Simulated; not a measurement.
# Mn2O4, r2SCAN +U: a self-consistent calculation at fixed positions

Program: an electronic-structure code (development build), plane waves with its own PAW datasets. The cell is a slab in vacuum. It was generated, and needn't be a real material.

## Input

Lengths are in Å, energies in eV and positions fractional. Keys for the starting density, mixing and convergence are left out.

```yaml
crystal:
  lattice:
    - [4.465375, 0.0, 0.0]
    - [0.076331, -2.765423, 0.0]
    - [0.0, 0.0, 16.360752]
  atoms:
    - { symbol: Mn, position: [0.012714, 0.959689, 0.186433], spin: 4.5 }
    - { symbol: Mn, position: [0.530648, 0.531343, 0.061735], spin: -4.5 }
    - { symbol: O, position: [0.284998, 0.972542, 0.015309], spin: 0.0 }
    - { symbol: O, position: [0.19209, 0.450422, 0.136138], spin: 0.0 }
    - { symbol: O, position: [0.668152, 0.958427, 0.110662], spin: 0.0 }
    - { symbol: O, position: [0.810827, 0.428494, 0.232737], spin: 0.0 }
kpoints:
  mp_grid: { grid: [4, 6, 1], shift: [0.5, 0.5, 0.0] }
magnetization:
  spin_polarized: true
scf:
  occupations: { method: gaussian, width: 0.0565 }
hamiltonian:
  pseudopotentials: { kind: paw }
  xc: r2scan
  hubbard:
    projectors: all-electron-ortho-atomic
    sites: [{ species: Mn, l: d, u: 4.34, j: 0.62 }]
basis:
  ecutwfc: 500
```

## Result

- Free energy: -10074.2605 eV per cell, -1679.0434 eV per atom (its zero depends on the PAW datasets)
- Energy extrapolated to zero smearing: -10074.2582 eV per cell
- Valence electrons: 54
- k-points at the start of the run: 12
- Spin: collinear
- Total spin moment of the cell: about -6.0 μB

Electrons near each atom are the smooth valence density's integral over a sphere (radii in Å: Mn 1.40, O 0.95). The spheres may overlap, only waves up to 11 Å⁻¹ are summed, and the values aren't ionic charges. The spin moments are the program's own, from other spheres that don't overlap.

| Atom | Electrons | Spin moment, μB |
|---|---|---|
| Mn 1 | 16.14 | -2.90 |
| Mn 2 | 16.51 | -2.64 |
| O 3 | 5.56 | 0.56 |
| O 4 | 5.87 | 0.14 |
| O 5 | 6.03 | 0.08 |
| O 6 | 5.70 | 0.33 |

Long-wave Fourier components of the smooth valence density, as its integral over the cell times exp(-iG·r), in electrons:

| h k l | d, Å | Re | Im |
|---|---|---|---|
| 0 0 1 | 16.361 | 34.4 | -33.9 |
| 0 0 2 | 8.180 | 0.46 | -33.6 |
| 0 0 3 | 5.454 | -10.8 | -11.3 |
| 1 0 0 | 4.464 | 0.30 | 0.77 |
| 1 0 1 | 4.306 | -4.24 | -10.7 |
| 1 0 -1 | 4.306 | -11.5 | 5.51 |
| 0 0 4 | 4.090 | -0.51 | -0.16 |
| 1 0 2 | 3.918 | -19.2 | -5.75 |
| 1 0 -2 | 3.918 | -20.3 | -6.10 |
| 1 0 3 | 3.454 | -18.4 | 14.4 |
| 1 0 -3 | 3.454 | -14.1 | -19.6 |
| 0 0 5 | 3.272 | 5.99 | -5.88 |
| 1 0 4 | 3.016 | 2.70 | 22.7 |
| 1 0 -4 | 3.016 | -1.34 | -22.3 |

This state isn't known to be the ground state.
